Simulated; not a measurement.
# Pd4Al2Mo4, r2SCAN: a self-consistent calculation at fixed positions

Program: an electronic-structure code (development build), plane waves with its own PAW datasets. The cell is a slab in vacuum. It was generated, and needn't be a real material.

## Input

Lengths are in Å, energies in eV and positions fractional. Keys for the starting density, mixing and convergence are left out.

```yaml
crystal:
  lattice:
    - [5.240019, 0.0, 0.0]
    - [1.345137, 6.865987, 0.0]
    - [0.0, 0.0, 16.693491]
  atoms:
    - { symbol: Pd, position: [0.142529, 0.023609, 0.084448] }
    - { symbol: Pd, position: [0.77792, 0.504955, 0.016597] }
    - { symbol: Pd, position: [0.382054, 0.061604, 0.218518] }
    - { symbol: Pd, position: [0.300661, 0.503974, 0.011801] }
    - { symbol: Al, position: [0.969052, 0.759215, 0.049494] }
    - { symbol: Al, position: [0.595571, 0.298003, 0.25487] }
    - { symbol: Mo, position: [0.500067, 0.681469, 0.146778] }
    - { symbol: Mo, position: [0.919751, 0.889138, 0.229103] }
    - { symbol: Mo, position: [0.088632, 0.408181, 0.157982] }
    - { symbol: Mo, position: [0.611176, 0.161231, 0.070633] }
kpoints:
  mp_grid: { grid: [4, 3, 1], shift: [0.5, 0.0, 0.0] }
magnetization:
  spin_polarized: false
scf:
  occupations: { method: fermi_dirac }
  lower_state_search: "off"
hamiltonian:
  pseudopotentials: { kind: paw }
  xc: r2scan
basis:
  ecutwfc: 500
```

## Result

- Free energy: -48879.5299 eV per cell, -4887.9530 eV per atom (its zero depends on the PAW datasets)
- Energy extrapolated to zero smearing: -48879.2677 eV per cell
- Valence electrons: 134
- k-points at the start of the run: 6
- Spin: not polarised

Electrons near each atom are the smooth valence density's integral over a sphere (radii in Å: Pd 1.40, Al 1.40, Mo 1.40). The spheres may overlap, only waves up to 11 Å⁻¹ are summed, and the values aren't ionic charges.

| Atom | Electrons |
|---|---|
| Pd 1 | 17.40 |
| Pd 2 | 17.42 |
| Pd 3 | 17.42 |
| Pd 4 | 17.40 |
| Al 5 | 2.53 |
| Al 6 | 1.96 |
| Mo 7 | 12.13 |
| Mo 8 | 12.10 |
| Mo 9 | 12.15 |
| Mo 10 | 12.18 |

Long-wave Fourier components of the smooth valence density, as its integral over the cell times exp(-iG·r), in electrons:

| h k l | d, Å | Re | Im |
|---|---|---|---|
| 0 0 1 | 16.694 | 86.6 | -75.0 |
| 0 0 2 | 8.347 | 12.6 | -66.0 |
| 0 1 0 | 6.866 | -1.40 | -5.67 |
| 0 1 1 | 6.350 | -18.9 | -24.2 |
| 0 1 -1 | 6.350 | -14.9 | 13.3 |
| 0 0 3 | 5.564 | -1.58 | -17.4 |
| 0 1 2 | 5.303 | -39.4 | -12.2 |
| 0 1 -2 | 5.303 | -30.9 | 2.14 |
| 1 0 0 | 5.142 | -4.08 | -14.0 |
| 1 0 1 | 4.914 | -13.5 | -5.35 |
| 1 0 -1 | 4.914 | 8.84 | -9.81 |
| 1 1 0 | 4.558 | -4.58 | -5.83 |
| 1 1 1 | 4.397 | -0.14 | 3.27 |
| 1 1 -1 | 4.397 | 8.39 | -16.0 |

This state isn't known to be the ground state.
